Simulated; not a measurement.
# S2O4, r2SCAN: a self-consistent calculation at fixed positions

Program: an electronic-structure code (development build), plane waves with its own PAW datasets. The cell matches entry 9010972 of the Crystallography Open Database, at 1.015 times its volume per atom.

## Input

Lengths are in Å, energies in eV and positions fractional. Keys for the starting density, mixing and convergence are left out.

```yaml
crystal:
  lattice:
    - [-6.100177, 0.0, 0.0]
    - [0.0, -2.984765, 3.085263]
    - [0.0, 2.984765, 3.085263]
  atoms:
    - { symbol: S, position: [0.0, 0.0, 0.0] }
    - { symbol: S, position: [0.5, 0.5, 0.5] }
    - { symbol: O, position: [0.86, 0.968, 0.268] }
    - { symbol: O, position: [0.14, 0.268, 0.968] }
    - { symbol: O, position: [0.64, 0.468, 0.768] }
    - { symbol: O, position: [0.36, 0.768, 0.468] }
kpoints:
  mp_grid: { grid: [3, 4, 4], shift: [0.0, 0.0, 0.0] }
magnetization:
  spin_polarized: false
scf:
  occupations: { method: methfessel_paxton, width: 0.0679 }
  lower_state_search: "off"
hamiltonian:
  pseudopotentials: { kind: paw }
  xc: r2scan
basis:
  ecutwfc: 500
```

## Result

- Free energy: -4081.7753 eV per cell, -680.2959 eV per atom (its zero depends on the PAW datasets)
- Energy extrapolated to zero smearing: -4081.7753 eV per cell
- Valence electrons: 36
- k-points at the start of the run: 14
- Spin: not polarised

Electrons near each atom are the smooth valence density's integral over a sphere (radii in Å: S 1.32, O 0.95). The spheres may overlap, only waves up to 11 Å⁻¹ are summed, and the values aren't ionic charges.

| Atom | Electrons |
|---|---|
| S 1 | 7.80 |
| S 2 | 7.80 |
| O 3 | 5.89 |
| O 4 | 5.89 |
| O 5 | 5.89 |
| O 6 | 5.89 |

Long-wave Fourier components of the smooth valence density, as its integral over the cell times exp(-iG·r), in electrons:

| h k l | d, Å | Re | Im |
|---|---|---|---|
| 1 0 1 | 3.509 | 11.2 | -4.75 |
| 1 0 -1 | 3.509 | 11.2 | 4.75 |
| 1 1 0 | 3.509 | 11.2 | -4.75 |
| 1 -1 0 | 3.509 | 11.2 | 4.75 |
| 0 1 1 | 3.085 | 6.34 | -17.7 |
| 2 0 0 | 3.050 | 1.55 | 0.00 |
| 0 1 -1 | 2.985 | -0.73 | 0.00 |
| 1 1 -1 | 2.681 | -12.1 | 0.00 |
| 1 -1 1 | 2.681 | 12.1 | 0.00 |
| 2 0 1 | 2.486 | 9.10 | -8.29 |
| 2 0 -1 | 2.486 | -9.10 | -8.29 |
| 2 1 0 | 2.486 | -9.10 | 8.29 |
| 2 -1 0 | 2.486 | 9.10 | 8.29 |
| 2 1 1 | 2.169 | 1.85 | 2.60 |

This state isn't known to be the ground state.
